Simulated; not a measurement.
# Cs2H2, PBE: a self-consistent calculation at fixed positions

Program: an electronic-structure code (development build), plane waves with its own PAW datasets. The cell is strained, with displaced atoms. It was generated, and needn't be a real material.

## Input

Lengths are in Å, energies in eV and positions fractional. Keys for the starting density, mixing and convergence are left out.

```yaml
crystal:
  lattice:
    - [-3.114609, -0.002713, 3.115154]
    - [3.013967, -0.01531, 3.014511]
    - [-0.012597, 6.413393, -0.018023]
  atoms:
    - { symbol: Cs, position: [0.008054, 0.99483, 0.99477] }
    - { symbol: Cs, position: [0.506409, 0.487097, 0.506927] }
    - { symbol: H, position: [0.992881, 0.993317, 0.52626] }
    - { symbol: H, position: [0.496839, 0.495938, 0.001987] }
kpoints:
  mp_grid: { grid: [4, 4, 3], shift: [0.5, 0.5, 0.5] }
magnetization:
  spin_polarized: false
scf:
  occupations: { method: fermi_dirac, width: 0.0443 }
  lower_state_search: "off"
hamiltonian:
  pseudopotentials: { kind: paw }
  xc: pbe
basis:
  ecutwfc: 420
```

## Result

- Free energy: -11373.8424 eV per cell, -2843.4606 eV per atom (its zero depends on the PAW datasets)
- Energy extrapolated to zero smearing: -11373.8424 eV per cell
- Valence electrons: 20
- k-points at the start of the run: 24
- Spin: not polarised

Electrons near each atom are the smooth valence density's integral over a sphere (radii in Å: Cs 1.40, H 0.66). The spheres may overlap, only waves up to 11 Å⁻¹ are summed, and the values aren't ionic charges.

| Atom | Electrons |
|---|---|
| Cs 1 | 6.70 |
| Cs 2 | 6.69 |
| H 3 | 0.60 |
| H 4 | 0.60 |

Long-wave Fourier components of the smooth valence density, as its integral over the cell times exp(-iG·r), in electrons:

| h k l | d, Å | Re | Im |
|---|---|---|---|
| 0 0 1 | 6.413 | 0.02 | 0.69 |
| 1 0 0 | 4.405 | 0.00 | -0.03 |
| 0 1 0 | 4.263 | 0.01 | -0.22 |
| 1 0 -1 | 3.633 | 6.29 | -0.56 |
| 1 0 1 | 3.629 | 6.27 | -0.30 |
| 0 1 -1 | 3.562 | 6.08 | 0.26 |
| 0 1 1 | 3.539 | 6.03 | 0.51 |
| 0 0 2 | 3.207 | 8.65 | -0.40 |
| 1 1 0 | 3.064 | 8.07 | 0.19 |
| 1 -1 0 | 3.063 | 8.04 | -0.65 |
| 1 1 -1 | 2.771 | 0.03 | -0.48 |
| 1 -1 1 | 2.768 | 0.04 | 0.38 |
| 1 -1 -1 | 2.760 | 0.00 | -0.20 |
| 1 1 1 | 2.758 | 0.00 | 0.12 |

This state isn't known to be the ground state.
